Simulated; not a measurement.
# Se4Sb2Tl2, PBE: a self-consistent calculation at fixed positions

Program: an electronic-structure code (development build), plane waves with its own PAW datasets. The cell is strained, with displaced atoms. It was generated, and needn't be a real material.

## Input

Lengths are in Å, energies in eV and positions fractional. Keys for the starting density, mixing and convergence are left out.

```yaml
crystal:
  lattice:
    - [3.939712, 0.004093, -0.069522]
    - [0.004406, 4.344798, 0.034213]
    - [-0.199585, 0.091235, 12.056915]
  atoms:
    - { symbol: Se, position: [0.99171, 0.491671, 0.273833] }
    - { symbol: Se, position: [0.494756, 0.466376, 0.777615] }
    - { symbol: Se, position: [0.031202, 0.501073, 0.732682] }
    - { symbol: Se, position: [0.479058, 0.511181, 0.224757] }
    - { symbol: Sb, position: [0.959455, 0.985106, 0.994235] }
    - { symbol: Sb, position: [0.515694, 0.036007, 0.508175] }
    - { symbol: Tl, position: [0.504535, 0.478592, 0.997067] }
    - { symbol: Tl, position: [0.975937, 0.527924, 0.510237] }
kpoints:
  mp_grid: { grid: [5, 4, 2], shift: [0.0, 0.0, 0.0] }
magnetization:
  spin_polarized: false
scf:
  occupations: { method: fermi_dirac }
  lower_state_search: "off"
hamiltonian:
  pseudopotentials: { kind: paw }
  xc: pbe
basis:
  ecutwfc: 420
```

## Result

- Free energy: -57723.1313 eV per cell, -7215.3914 eV per atom (its zero depends on the PAW datasets)
- Energy extrapolated to zero smearing: -57723.0098 eV per cell
- Valence electrons: 120
- k-points at the start of the run: 22
- Spin: not polarised

Electrons near each atom are the smooth valence density's integral over a sphere (radii in Å: Se 1.40, Sb 1.40, Tl 1.40). The spheres may overlap, only waves up to 11 Å⁻¹ are summed, and the values aren't ionic charges.

| Atom | Electrons |
|---|---|
| Se 1 | 15.74 |
| Se 2 | 15.99 |
| Se 3 | 15.97 |
| Se 4 | 15.77 |
| Sb 5 | 13.08 |
| Sb 6 | 13.07 |
| Tl 7 | 11.46 |
| Tl 8 | 11.42 |

Long-wave Fourier components of the smooth valence density, as its integral over the cell times exp(-iG·r), in electrons:

| h k l | d, Å | Re | Im |
|---|---|---|---|
| 0 0 1 | 12.050 | 1.16 | 2.32 |
| 0 0 2 | 6.025 | -7.45 | 0.16 |
| 0 1 0 | 4.344 | -47.6 | -3.51 |
| 0 1 1 | 4.107 | 2.06 | 0.92 |
| 0 1 -1 | 4.067 | -3.48 | 0.08 |
| 0 0 3 | 4.017 | -2.30 | 4.69 |
| 1 0 0 | 3.938 | -0.52 | 1.48 |
| 1 0 -1 | 3.782 | -5.15 | 0.42 |
| 1 0 1 | 3.706 | -1.93 | 0.40 |
| 0 1 2 | 3.550 | 50.3 | 0.34 |
| 0 1 -2 | 3.498 | 47.5 | 1.81 |
| 1 0 -2 | 3.349 | 0.22 | 7.15 |
| 1 0 2 | 3.246 | -1.66 | 9.00 |
| 0 0 4 | 3.013 | 66.9 | -3.83 |

This state isn't known to be the ground state.
